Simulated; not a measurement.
# Br6Mn2Cs2, a composed functional: a self-consistent calculation at fixed positions

Program: an electronic-structure code (development build), plane waves with its own PAW datasets. The cell is a known structure type with other elements put in, at an estimated volume. It was generated, and needn't be a real material.

## Input

Lengths are in Å, energies in eV and positions fractional. Keys for the starting density, mixing and convergence are left out.

```yaml
crystal:
  lattice:
    - [3.77608, 6.540362, 0.0]
    - [-3.77608, 6.540362, 0.0]
    - [0.0, 0.0, 6.475271]
  atoms:
    - { symbol: Br, position: [0.1614, 0.6772, 0.2715] }
    - { symbol: Br, position: [0.3228, 0.8386, 0.7715] }
    - { symbol: Br, position: [0.1614, 0.1614, 0.2715] }
    - { symbol: Br, position: [0.8386, 0.3228, 0.7715] }
    - { symbol: Br, position: [0.6772, 0.1614, 0.2715] }
    - { symbol: Br, position: [0.8386, 0.8386, 0.7715] }
    - { symbol: Mn, position: [0.0, 0.0, 0.9954] }
    - { symbol: Mn, position: [0.0, 0.0, 0.4954] }
    - { symbol: Cs, position: [0.3333, 0.3334, 0.75] }
    - { symbol: Cs, position: [0.6666, 0.6667, 0.25] }
kpoints:
  mp_grid: { grid: [2, 2, 2], shift: [0, 0, 0] }
magnetization:
  spin_polarized: false
scf:
  occupations: { method: fermi_dirac }
hamiltonian:
  pseudopotentials: { kind: paw }
  xc:
    exchange: hjs_pbesol
    correlation: pbesol
    exx: { coeff: 0.272, omega: 0.188 }
basis:
  ecutwfc: 420
```

## Result

The hybrid ran on the mesh above. Its free energy and density were then corrected to a 3×3×3 mesh, by adding the change that a PBEsol run showed between the two meshes.

- Free energy: -35510.3047 eV per cell, -3551.0305 eV per atom (its zero depends on the PAW datasets)
- Valence electrons: 90
- k-points at the start of the run: 6
- Spin: not polarised

Electrons near each atom are the smooth valence density's integral over a sphere (radii in Å: Br 1.40, Mn 1.40, Cs 1.40). The spheres may overlap, only waves up to 11 Å⁻¹ are summed, and the values aren't ionic charges.

| Atom | Electrons |
|---|---|
| Br 1 | 6.10 |
| Br 2 | 6.10 |
| Br 3 | 6.10 |
| Br 4 | 6.10 |
| Br 5 | 6.10 |
| Br 6 | 6.10 |
| Mn 7 | 14.03 |
| Mn 8 | 14.03 |
| Cs 9 | 6.67 |
| Cs 10 | 6.67 |

Long-wave Fourier components of the smooth valence density, as the integral over the cell of the density times exp(-iG·r), in electrons:

| h k l | d, Å | Re | Im |
|---|---|---|---|
| 0 1 0 | 6.540 | 27.6 | 0.00 |
| 1 0 0 | 6.540 | 27.6 | 0.00 |
| 1 1 0 | 6.540 | 27.6 | 0.00 |
| 0 1 1 | 4.601 | 1.64 | 1.07 |
| 0 1 -1 | 4.601 | -1.64 | 1.07 |
| 1 0 1 | 4.601 | 1.64 | 1.07 |
| 1 0 -1 | 4.601 | -1.64 | 1.07 |
| 1 1 1 | 4.601 | -1.64 | -1.07 |
| 1 1 -1 | 4.601 | 1.64 | -1.07 |
| 1 -1 0 | 3.776 | 23.7 | 0.01 |
| 1 2 0 | 3.776 | 23.7 | 0.00 |
| 2 1 0 | 3.776 | 23.7 | 0.00 |
| 0 2 0 | 3.270 | 8.23 | 0.00 |
| 2 0 0 | 3.270 | 8.23 | 0.00 |

This state isn't known to be the ground state. Spin polarisation was switched off, and a magnetic state may lie much lower.
